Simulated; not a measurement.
# TbPd2Si2, PBE: a self-consistent calculation at fixed positions

Program: an electronic-structure code (development build), plane waves with its own PAW datasets. The cell matches entry 1539556 of the Crystallography Open Database, at 0.971 times its volume per atom.

## Input

Lengths are in Å, energies in eV and positions fractional. Keys for the starting density, mixing and convergence are left out.

```yaml
crystal:
  lattice:
    - [-2.01193799, 2.01193799, 4.90233474]
    - [2.01193799, -2.01193799, 4.90233474]
    - [2.01193799, 2.01193799, -4.90233474]
  atoms:
    - { symbol: Tb, position: [0.0, 0.0, 0.0] }
    - { symbol: Pd, position: [0.75, 0.25, 0.5] }
    - { symbol: Pd, position: [0.25, 0.75, 0.5] }
    - { symbol: Si, position: [0.383, 0.383, 0.0] }
    - { symbol: Si, position: [0.617, 0.617, 0.0] }
kpoints:
  mp_grid: { grid: [5, 5, 6], shift: [0.0, 0.0, 0.5] }
magnetization:
  spin_polarized: true
scf:
  occupations: { method: methfessel_paxton, width: 0.0788 }
hamiltonian:
  pseudopotentials: { kind: paw }
  xc: pbe
basis:
  ecutwfc: 420
```

## Result

- Free energy: -25165.3524 eV per cell, -5033.0705 eV per atom (its zero depends on the PAW datasets)
- Energy extrapolated to zero smearing: -25165.3528 eV per cell
- Valence electrons: 63
- k-points at the start of the run: 75 (the crystal's symmetry wasn't imposed)
- Spin: collinear
- Total spin moment of the cell: about 6.0 μB

Electrons near each atom are the smooth valence density's integral over a sphere (radii in Å: Tb 1.40, Pd 1.40, Si 1.40). The spheres may overlap, only waves up to 11 Å⁻¹ are summed, and the values aren't ionic charges. The spin moments are the program's own, from other spheres that don't overlap.

| Atom | Electrons | Spin moment, μB |
|---|---|---|
| Tb 1 | 16.79 | 5.92 |
| Pd 2 | 17.73 | 0.01 |
| Pd 3 | 17.73 | 0.01 |
| Si 4 | 3.95 | -0.01 |
| Si 5 | 3.95 | -0.01 |

Long-wave Fourier components of the smooth valence density, as its integral over the cell times exp(-iG·r), in electrons:

| h k l | d, Å | Re | Im |
|---|---|---|---|
| 1 1 -1 | 4.902 | -14.4 | 0.00 |
| 0 1 0 | 3.723 | 10.7 | 0.00 |
| 0 1 -1 | 3.723 | 10.7 | 0.00 |
| 1 0 0 | 3.723 | 10.7 | 0.00 |
| 1 0 -1 | 3.723 | 10.7 | 0.00 |
| 0 0 1 | 2.845 | -9.46 | 0.00 |
| 1 -1 0 | 2.845 | -9.46 | 0.00 |
| 1 2 -2 | 2.537 | 10.6 | 0.00 |
| 1 2 -1 | 2.537 | 10.6 | 0.00 |
| 2 1 -2 | 2.537 | 10.6 | 0.00 |
| 2 1 -1 | 2.537 | 10.6 | 0.00 |
| 0 2 -1 | 2.461 | 29.1 | 0.00 |
| 1 1 0 | 2.461 | 29.0 | 0.00 |
| 1 1 -2 | 2.461 | 29.0 | 0.00 |

This state isn't known to be the ground state. An open f shell has many self-consistent states, and a run often ends in a higher one.
